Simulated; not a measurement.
# SnAs, revPBE: a self-consistent calculation at fixed positions

Program: an electronic-structure code (development build), plane waves with its own PAW datasets. The cell is a known structure type with other elements put in, at an estimated volume. It was generated, and needn't be a real material.

## Input

Lengths are in Å, energies in eV and positions fractional. Keys for the starting density, mixing and convergence are left out.

```yaml
crystal:
  lattice:
    - [0.0, 3.983835, 0.0]
    - [3.983835, 0.0, 0.0]
    - [1.991917, 1.991917, -3.100445]
  atoms:
    - { symbol: Sn, position: [0.0, 0.0, 0.0] }
    - { symbol: As, position: [0.428, 0.428, 0.144] }
kpoints:
  mp_grid: { grid: [5, 5, 6], shift: [0.0, 0.0, 0.5] }
magnetization:
  spin_polarized: false
scf:
  occupations: { method: fermi_dirac }
  lower_state_search: "off"
hamiltonian:
  pseudopotentials: { kind: paw }
  xc: revpbe
basis:
  ecutwfc: 420
```

## Result

- Free energy: -10890.6728 eV per cell, -5445.3364 eV per atom (its zero depends on the PAW datasets)
- Energy extrapolated to zero smearing: -10890.6603 eV per cell
- Valence electrons: 29
- k-points at the start of the run: 45
- Spin: not polarised

Electrons near each atom are the smooth valence density's integral over a sphere (radii in Å: Sn 1.40, As 1.40). The spheres may overlap, only waves up to 11 Å⁻¹ are summed, and the values aren't ionic charges.

| Atom | Electrons |
|---|---|
| Sn 1 | 12.18 |
| As 2 | 14.03 |

Long-wave Fourier components of the smooth valence density, as the integral over the cell of the density times exp(-iG·r), in electrons:

| h k l | d, Å | Re | Im |
|---|---|---|---|
| 0 1 0 | 3.352 | -0.81 | -4.71 |
| 0 1 1 | 3.352 | -0.81 | 4.70 |
| 1 0 0 | 3.352 | -0.81 | -4.71 |
| 1 0 1 | 3.352 | -0.81 | 4.70 |
| 0 0 1 | 3.100 | 14.7 | -8.10 |
| 1 1 1 | 2.817 | 17.3 | 0.00 |
| 1 -1 0 | 2.817 | 17.3 | 0.00 |
| 1 1 0 | 2.085 | 10.1 | 5.83 |
| 1 1 2 | 2.085 | 10.1 | -5.82 |
| 1 -1 1 | 2.085 | 10.1 | -5.82 |
| 1 -1 -1 | 2.085 | 10.1 | 5.82 |
| 0 2 1 | 1.992 | 12.3 | 0.00 |
| 2 0 1 | 1.992 | 12.3 | 0.00 |
| 0 1 2 | 1.835 | 3.23 | 6.29 |

This state isn't known to be the ground state.
